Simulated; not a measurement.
# Br2O2Sc2Tb3S3, r2SCAN: a self-consistent calculation at fixed positions

Program: an electronic-structure code (development build), plane waves with its own PAW datasets. The cell is a stack of two films. It was generated, and needn't be a real material.

## Input

Lengths are in Å, energies in eV and positions fractional. Keys for the starting density, mixing and convergence are left out.

```yaml
crystal:
  lattice:
    - [3.688098, -0.019922, -0.00507]
    - [-0.021002, 3.835209, -0.006609]
    - [-0.024149, -0.029861, 17.348639]
  atoms:
    - { symbol: Br, position: [0.563926, 0.615028, 0.074029] }
    - { symbol: Br, position: [0.02331, 0.072699, 0.388904] }
    - { symbol: O, position: [0.046856, 0.145058, 0.222256] }
    - { symbol: O, position: [0.505732, 0.621913, 0.24871] }
    - { symbol: Sc, position: [0.025061, 0.589137, 0.188012] }
    - { symbol: Sc, position: [0.53154, 0.083333, 0.290143] }
    - { symbol: Tb, position: [0.233894, 0.553036, 0.561318] }
    - { symbol: Tb, position: [0.742863, 0.095719, 0.718658] }
    - { symbol: Tb, position: [0.285149, 0.595452, 0.884246] }
    - { symbol: S, position: [0.738216, 0.070005, 0.560229] }
    - { symbol: S, position: [0.227502, 0.605144, 0.72529] }
    - { symbol: S, position: [0.741974, 0.111099, 0.889118] }
kpoints:
  mp_grid: { grid: [5, 5, 1], shift: [0.5, 0.5, 0.0] }
magnetization:
  spin_polarized: false
scf:
  occupations: { method: fermi_dirac }
  lower_state_search: standard
hamiltonian:
  pseudopotentials: { kind: paw }
  xc: r2scan
basis:
  ecutwfc: 500
```

## Result

- Free energy: -43600.4983 eV per cell, -3633.3749 eV per atom (its zero depends on the PAW datasets)
- Energy extrapolated to zero smearing: -43600.2668 eV per cell
- Valence electrons: 123
- k-points at the start of the run: 13
- Spin: not polarised

Electrons near each atom are the smooth valence density's integral over a sphere (radii in Å: Br 1.40, O 0.95, Sc 1.40, Tb 1.40, S 1.32). The spheres may overlap, only waves up to 11 Å⁻¹ are summed, and the values aren't ionic charges.

| Atom | Electrons |
|---|---|
| Br 1 | 6.17 |
| Br 2 | 6.26 |
| O 3 | 5.85 |
| O 4 | 5.83 |
| Sc 5 | 10.24 |
| Sc 6 | 10.08 |
| Tb 7 | 16.96 |
| Tb 8 | 17.00 |
| Tb 9 | 16.96 |
| S 10 | 5.61 |
| S 11 | 5.63 |
| S 12 | 5.58 |

Long-wave Fourier components of the smooth valence density, as its integral over the cell times exp(-iG·r), in electrons:

| h k l | d, Å | Re | Im |
|---|---|---|---|
| 0 0 1 | 17.349 | -5.49 | 9.82 |
| 0 0 2 | 8.674 | -24.2 | -4.79 |
| 0 0 3 | 5.783 | -10.4 | 29.3 |
| 0 0 4 | 4.337 | 4.25 | 0.59 |
| 0 1 0 | 3.835 | -9.23 | 3.24 |
| 0 1 -1 | 3.747 | -8.36 | 9.68 |
| 0 1 1 | 3.742 | -7.69 | 5.91 |
| 1 0 0 | 3.688 | -2.07 | -9.19 |
| 1 0 -1 | 3.609 | -3.90 | 2.72 |
| 1 0 1 | 3.605 | -4.30 | -1.34 |
| 0 1 -2 | 3.512 | -17.3 | 2.25 |
| 0 1 2 | 3.503 | -14.7 | 15.8 |
| 0 0 5 | 3.470 | -17.3 | 8.43 |
| 1 0 -2 | 3.397 | -5.46 | -7.57 |

This state isn't known to be the ground state.
